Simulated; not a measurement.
# Pb2Ni3Se2, a composed functional: a self-consistent calculation at fixed positions

Program: an electronic-structure code (development build), plane waves with its own PAW datasets. The cell is a known structure type with other elements put in, at an estimated volume. It was generated, and needn't be a real material.

## Input

Lengths are in Å, energies in eV and positions fractional. Keys for the starting density, mixing and convergence are left out.

```yaml
crystal:
  lattice:
    - [2.888178, -1.667487, -4.716369]
    - [0.0, 3.334985, -4.716369]
    - [2.888178, 1.667487, 4.716369]
  atoms:
    - { symbol: Pb, position: [0.0, 0.0, 0.0] }
    - { symbol: Pb, position: [0.5, 0.5, 0.5] }
    - { symbol: Ni, position: [0.5, 0.0, 0.5] }
    - { symbol: Ni, position: [0.0, 0.5, 0.5] }
    - { symbol: Ni, position: [0.0, 0.0, 0.5] }
    - { symbol: Se, position: [0.285, 0.285, 0.855] }
    - { symbol: Se, position: [0.715, 0.715, 0.145] }
kpoints:
  mp_grid: { grid: [4, 4, 4], shift: [0.0, 0.0, 0.0] }
magnetization:
  spin_polarized: false
scf:
  occupations: { method: fermi_dirac }
  lower_state_search: "off"
hamiltonian:
  pseudopotentials: { kind: paw }
  xc: { exchange: pbe, correlation: lyp }
basis:
  ecutwfc: 420
```

## Result

- Free energy: -52241.4952 eV per cell, -7463.0707 eV per atom (its zero depends on the PAW datasets)
- Energy extrapolated to zero smearing: -52241.4282 eV per cell
- Valence electrons: 114
- k-points at the start of the run: 13
- Spin: not polarised

Electrons near each atom are the smooth valence density's integral over a sphere (radii in Å: Pb 1.40, Ni 1.38, Se 1.40). The spheres may overlap, only waves up to 11 Å⁻¹ are summed, and the values aren't ionic charges.

| Atom | Electrons |
|---|---|
| Pb 1 | 11.96 |
| Pb 2 | 12.01 |
| Ni 3 | 17.66 |
| Ni 4 | 17.66 |
| Ni 5 | 17.66 |
| Se 6 | 15.19 |
| Se 7 | 15.19 |

Long-wave Fourier components of the smooth valence density, as its integral over the cell times exp(-iG·r), in electrons:

| h k l | d, Å | Re | Im |
|---|---|---|---|
| 0 0 1 | 4.716 | -31.3 | 0.00 |
| 0 1 0 | 4.716 | 10.1 | 0.00 |
| 1 0 0 | 4.716 | 10.1 | 0.00 |
| 1 1 -1 | 4.716 | 10.1 | 0.00 |
| 1 1 0 | 4.085 | -19.2 | 0.00 |
| 1 0 -1 | 4.085 | -19.2 | 0.00 |
| 0 1 -1 | 4.085 | -19.2 | 0.00 |
| 0 1 1 | 2.888 | 14.5 | 0.00 |
| 1 0 1 | 2.888 | 14.5 | 0.00 |
| 1 1 -2 | 2.888 | 14.5 | 0.00 |
| 1 2 -1 | 2.888 | 22.1 | 0.00 |
| 1 -1 0 | 2.888 | 22.1 | 0.00 |
| 2 1 -1 | 2.888 | 22.1 | 0.00 |
| 1 1 1 | 2.463 | -4.75 | 0.00 |

This state isn't known to be the ground state.
